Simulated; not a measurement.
# YZrBa2O6, revPBE: a self-consistent calculation at fixed positions

Program: an electronic-structure code (development build), plane waves with its own PAW datasets. The cell is a slab in vacuum. It was generated, and needn't be a real material.

## Input

Lengths are in Å, energies in eV and positions fractional. Keys for the starting density, mixing and convergence are left out.

```yaml
crystal:
  lattice:
    - [5.985937, 0.0, 0.0]
    - [3.046121, -5.141591, 0.0]
    - [0.0, 0.0, 20.90740036]
  atoms:
    - { symbol: "Y", position: [0.188485, 0.214702, 0.52590906] }
    - { symbol: Zr, position: [0.535545, 0.520999, 0.40655461] }
    - { symbol: Ba, position: [0.527297, 0.506343, 0.59344539] }
    - { symbol: Ba, position: [0.816634, 0.900392, 0.46594089] }
    - { symbol: O, position: [0.052883, 0.543637, 0.58730174] }
    - { symbol: O, position: [0.343374, 0.407422, 0.46546565] }
    - { symbol: O, position: [0.381951, 0.851839, 0.4673968] }
    - { symbol: O, position: [0.028336, 0.067774, 0.58204929] }
    - { symbol: O, position: [0.563258, 0.063567, 0.58432117] }
    - { symbol: O, position: [0.815353, 0.413466, 0.46382664] }
kpoints:
  mp_grid: { grid: [4, 4, 1], shift: [0.5, 0.0, 0.0] }
magnetization:
  spin_polarized: false
scf:
  occupations: { method: fermi_dirac }
  lower_state_search: "off"
hamiltonian:
  pseudopotentials: { kind: paw }
  xc: revpbe
efield:
  axis: 3
  dipole_correction: true
  amplitude: -0.184
basis:
  ecutwfc: 420
```

## Result

- Free energy: -23372.7132 eV per cell, -2337.2713 eV per atom (its zero depends on the PAW datasets)
- Energy extrapolated to zero smearing: -23372.5704 eV per cell
- Valence electrons: 79
- k-points at the start of the run: 8
- Spin: not polarised

Electrons near each atom are the smooth valence density's integral over a sphere (radii in Å: Y 1.40, Zr 1.40, Ba 1.40, O 0.95). The spheres may overlap, only waves up to 11 Å⁻¹ are summed, and the values aren't ionic charges.

| Atom | Electrons |
|---|---|
| Y 1 | 9.45 |
| Zr 2 | 10.45 |
| Ba 3 | 7.35 |
| Ba 4 | 7.36 |
| O 5 | 5.47 |
| O 6 | 5.66 |
| O 7 | 5.62 |
| O 8 | 5.55 |
| O 9 | 5.46 |
| O 10 | 5.71 |

Long-wave Fourier components of the smooth valence density, as its integral over the cell times exp(-iG·r), in electrons:

| h k l | d, Å | Re | Im |
|---|---|---|---|
| 0 0 1 | 20.907 | -71.0 | 3.98 |
| 0 0 2 | 10.454 | 50.4 | -5.97 |
| 0 0 3 | 6.969 | -24.6 | 4.56 |
| 0 0 4 | 5.227 | 1.95 | 0.32 |
| 1 1 0 | 5.197 | 4.01 | -4.15 |
| 1 0 0 | 5.150 | -8.58 | -2.52 |
| 0 1 0 | 5.142 | -9.26 | -7.20 |
| 1 1 1 | 5.043 | -4.52 | -0.31 |
| 1 1 -1 | 5.043 | -0.01 | 8.28 |
| 1 0 1 | 5.000 | 9.43 | 8.08 |
| 1 0 -1 | 5.000 | 4.23 | -2.21 |
| 0 1 1 | 4.993 | 10.8 | 11.1 |
| 0 1 -1 | 4.993 | 3.73 | 2.68 |
| 1 1 2 | 4.653 | 1.53 | 3.76 |

This state isn't known to be the ground state.
